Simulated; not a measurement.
# Si2SZr2, r2SCAN: a self-consistent calculation at fixed positions

Program: an electronic-structure code (development build), plane waves with its own PAW datasets. The cell is a crystal's, with a point defect. It was generated, and needn't be a real material.

## Input

Lengths are in Å, energies in eV and positions fractional. Keys for the starting density, mixing and convergence are left out.

```yaml
crystal:
  lattice:
    - [3.419867, 0.035658, 0.004335]
    - [0.035658, 3.415841, -0.003096]
    - [0.01, -0.007143, 8.110054]
  atoms:
    - { symbol: Si, position: [0.025413, 0.00771, 0.007908] }
    - { symbol: Si, position: [0.490686, 0.484557, 0.006423] }
    - { symbol: S, position: [0.033812, 0.508664, 0.37386] }
    - { symbol: Zr, position: [0.504438, 0.013786, 0.25836] }
    - { symbol: Zr, position: [0.019108, 0.467535, 0.73842] }
kpoints:
  mp_grid: { grid: [5, 5, 3], shift: [0.5, 0.0, 0.0] }
magnetization:
  spin_polarized: false
scf:
  occupations: { method: fermi_dirac }
  lower_state_search: "off"
hamiltonian:
  pseudopotentials: { kind: paw }
  xc: r2scan
basis:
  ecutwfc: 500
```

## Result

- Free energy: -10577.8230 eV per cell, -2115.5646 eV per atom (its zero depends on the PAW datasets)
- Energy extrapolated to zero smearing: -10577.8072 eV per cell
- Valence electrons: 38
- k-points at the start of the run: 38
- Spin: not polarised

Electrons near each atom are the smooth valence density's integral over a sphere (radii in Å: Si 1.40, S 1.32, Zr 1.40). The spheres may overlap, only waves up to 11 Å⁻¹ are summed, and the values aren't ionic charges.

| Atom | Electrons |
|---|---|
| Si 1 | 3.94 |
| Si 2 | 3.94 |
| S 3 | 5.57 |
| Zr 4 | 10.33 |
| Zr 5 | 9.93 |

Long-wave Fourier components of the smooth valence density, as its integral over the cell times exp(-iG·r), in electrons:

| h k l | d, Å | Re | Im |
|---|---|---|---|
| 0 0 1 | 8.110 | 1.74 | -4.14 |
| 0 0 2 | 4.055 | -11.7 | 3.23 |
| 1 0 0 | 3.419 | 2.94 | -1.68 |
| 0 1 0 | 3.415 | -2.95 | -2.02 |
| 1 0 1 | 3.154 | -1.65 | 10.5 |
| 0 1 -1 | 3.150 | 1.33 | 9.99 |
| 1 0 -1 | 3.148 | -2.54 | -10.2 |
| 0 1 1 | 3.146 | 2.92 | -10.4 |
| 0 0 3 | 2.703 | 4.66 | -1.71 |
| 1 0 2 | 2.617 | 0.46 | 1.20 |
| 0 1 -2 | 2.615 | 0.02 | 2.29 |
| 1 0 -2 | 2.611 | -0.24 | -0.64 |
| 0 1 2 | 2.610 | -0.35 | 0.30 |
| 1 1 0 | 2.442 | -9.58 | 0.55 |

This state isn't known to be the ground state.
